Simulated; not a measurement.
# Te4Cd4, BLYP: a self-consistent calculation at fixed positions

Program: an electronic-structure code (development build), plane waves with its own PAW datasets. The cell is strained, with displaced atoms. It was generated, and needn't be a real material.

## Input

Lengths are in Å, energies in eV and positions fractional. Keys for the starting density, mixing and convergence are left out.

```yaml
crystal:
  lattice:
    - [-3.121817, 3.236934, 6.427221]
    - [2.880771, -3.277611, 6.327036]
    - [3.043688, 3.299666, -0.070431]
  atoms:
    - { symbol: Te, position: [0.165346, 0.107475, 0.542431] }
    - { symbol: Te, position: [0.139347, 0.602844, 0.968949] }
    - { symbol: Te, position: [0.627087, 0.080405, 0.991766] }
    - { symbol: Te, position: [0.655454, 0.582096, 0.49773] }
    - { symbol: Cd, position: [0.030972, 0.988763, 0.976417] }
    - { symbol: Cd, position: [0.995743, 0.500942, 0.472448] }
    - { symbol: Cd, position: [0.515177, 0.004932, 0.451416] }
    - { symbol: Cd, position: [0.516578, 0.493839, 0.088828] }
kpoints:
  mp_grid: { grid: [3, 3, 4], shift: [0.5, 0.0, 0.5] }
magnetization:
  spin_polarized: false
scf:
  occupations: { method: cold, width: 0.0809 }
  lower_state_search: "off"
hamiltonian:
  pseudopotentials: { kind: paw }
  xc: blyp
basis:
  ecutwfc: 420
```

## Result

- Free energy: -61069.8355 eV per cell, -7633.7294 eV per atom (its zero depends on the PAW datasets)
- Energy extrapolated to zero smearing: -61069.8355 eV per cell
- Valence electrons: 144
- k-points at the start of the run: 18
- Spin: not polarised

Electrons near each atom are the smooth valence density's integral over a sphere (radii in Å: Te 1.40, Cd 1.40). The spheres may overlap, only waves up to 11 Å⁻¹ are summed, and the values aren't ionic charges.

| Atom | Electrons |
|---|---|
| Te 1 | 14.31 |
| Te 2 | 14.24 |
| Te 3 | 14.34 |
| Te 4 | 14.44 |
| Cd 5 | 18.79 |
| Cd 6 | 18.90 |
| Cd 7 | 19.03 |
| Cd 8 | 18.93 |

Long-wave Fourier components of the smooth valence density, as its integral over the cell times exp(-iG·r), in electrons:

| h k l | d, Å | Re | Im |
|---|---|---|---|
| 1 0 0 | 7.341 | -1.74 | -0.62 |
| 0 1 0 | 7.176 | -0.20 | -0.07 |
| 1 1 0 | 6.373 | -5.30 | -1.84 |
| 0 0 1 | 4.473 | -1.47 | -7.93 |
| 1 -1 0 | 4.414 | -1.92 | -9.56 |
| 0 1 -1 | 3.949 | 4.75 | -6.35 |
| 1 0 1 | 3.906 | 7.30 | 11.2 |
| 2 1 0 | 3.865 | 0.07 | -5.68 |
| 1 2 0 | 3.793 | -6.91 | 6.35 |
| 1 0 -1 | 3.739 | -4.31 | -18.4 |
| 1 1 -1 | 3.719 | 54.0 | 38.5 |
| 2 0 0 | 3.671 | 46.9 | -52.7 |
| 0 1 1 | 3.659 | 5.20 | 12.7 |
| 1 1 1 | 3.606 | 53.8 | 38.9 |

This state isn't known to be the ground state.
